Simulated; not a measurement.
# Ca4Mg8, a composed functional: a self-consistent calculation at fixed positions

Program: an electronic-structure code (development build), plane waves with its own PAW datasets. The cell is strained, with displaced atoms. It was generated, and needn't be a real material.

## Input

Lengths are in Å, energies in eV and positions fractional. Keys for the starting density, mixing and convergence are left out.

```yaml
crystal:
  lattice:
    - [3.137696, 5.295468, -0.02852]
    - [-3.100762, 5.274144, 0.098405]
    - [-0.205903, 0.065454, 10.127719]
  atoms:
    - { symbol: Ca, position: [0.333895, 0.338265, 0.055131] }
    - { symbol: Ca, position: [0.668718, 0.648751, 0.560254] }
    - { symbol: Ca, position: [0.326897, 0.344383, 0.438116] }
    - { symbol: Ca, position: [0.654673, 0.682746, 0.940902] }
    - { symbol: Mg, position: [0.005967, 0.997145, 0.006087] }
    - { symbol: Mg, position: [0.991466, 0.994989, 0.50737] }
    - { symbol: Mg, position: [0.832926, 0.821028, 0.248824] }
    - { symbol: Mg, position: [0.174343, 0.647882, 0.74821] }
    - { symbol: Mg, position: [0.336487, 0.823283, 0.254906] }
    - { symbol: Mg, position: [0.171911, 0.159871, 0.743803] }
    - { symbol: Mg, position: [0.817791, 0.335336, 0.263457] }
    - { symbol: Mg, position: [0.677829, 0.152666, 0.745248] }
kpoints:
  mp_grid: { grid: [4, 4, 2], shift: [0.5, 0.5, 0.0] }
magnetization:
  spin_polarized: false
scf:
  occupations: { method: fermi_dirac }
  lower_state_search: "off"
hamiltonian:
  pseudopotentials: { kind: paw }
  xc: { exchange: { pbe: 0.6, b88: 0.4 }, correlation: pbe }
basis:
  ecutwfc: 420
```

## Result

- Free energy: -22673.8925 eV per cell, -1889.4910 eV per atom (its zero depends on the PAW datasets)
- Energy extrapolated to zero smearing: -22673.7517 eV per cell
- Valence electrons: 120
- k-points at the start of the run: 16
- Spin: not polarised

Electrons near each atom are the smooth valence density's integral over a sphere (radii in Å: Ca 1.40, Mg 1.40). The spheres may overlap, only waves up to 11 Å⁻¹ are summed, and the values aren't ionic charges.

| Atom | Electrons |
|---|---|
| Ca 1 | 8.37 |
| Ca 2 | 8.38 |
| Ca 3 | 8.38 |
| Ca 4 | 8.37 |
| Mg 5 | 8.87 |
| Mg 6 | 8.91 |
| Mg 7 | 8.90 |
| Mg 8 | 8.89 |
| Mg 9 | 8.89 |
| Mg 10 | 8.90 |
| Mg 11 | 8.89 |
| Mg 12 | 8.90 |

Long-wave Fourier components of the smooth valence density, as its integral over the cell times exp(-iG·r), in electrons:

| h k l | d, Å | Re | Im |
|---|---|---|---|
| 0 0 1 | 10.121 | -1.64 | 0.23 |
| 1 0 0 | 5.387 | 9.11 | 0.17 |
| 0 1 0 | 5.353 | 8.50 | 1.40 |
| 1 1 0 | 5.284 | 11.0 | 1.10 |
| 0 0 2 | 5.060 | -11.5 | -0.58 |
| 0 1 1 | 4.815 | 7.47 | 2.75 |
| 1 0 -1 | 4.812 | -6.79 | -1.89 |
| 1 1 1 | 4.710 | -6.48 | -0.39 |
| 1 0 1 | 4.700 | 4.63 | -0.65 |
| 1 1 -1 | 4.659 | 3.77 | 1.33 |
| 0 1 -1 | 4.652 | -4.51 | -0.20 |
| 0 1 2 | 3.756 | -1.45 | -2.09 |
| 1 0 -2 | 3.742 | -0.82 | 1.04 |
| 1 1 2 | 3.679 | 0.00 | -0.90 |

This state isn't known to be the ground state.
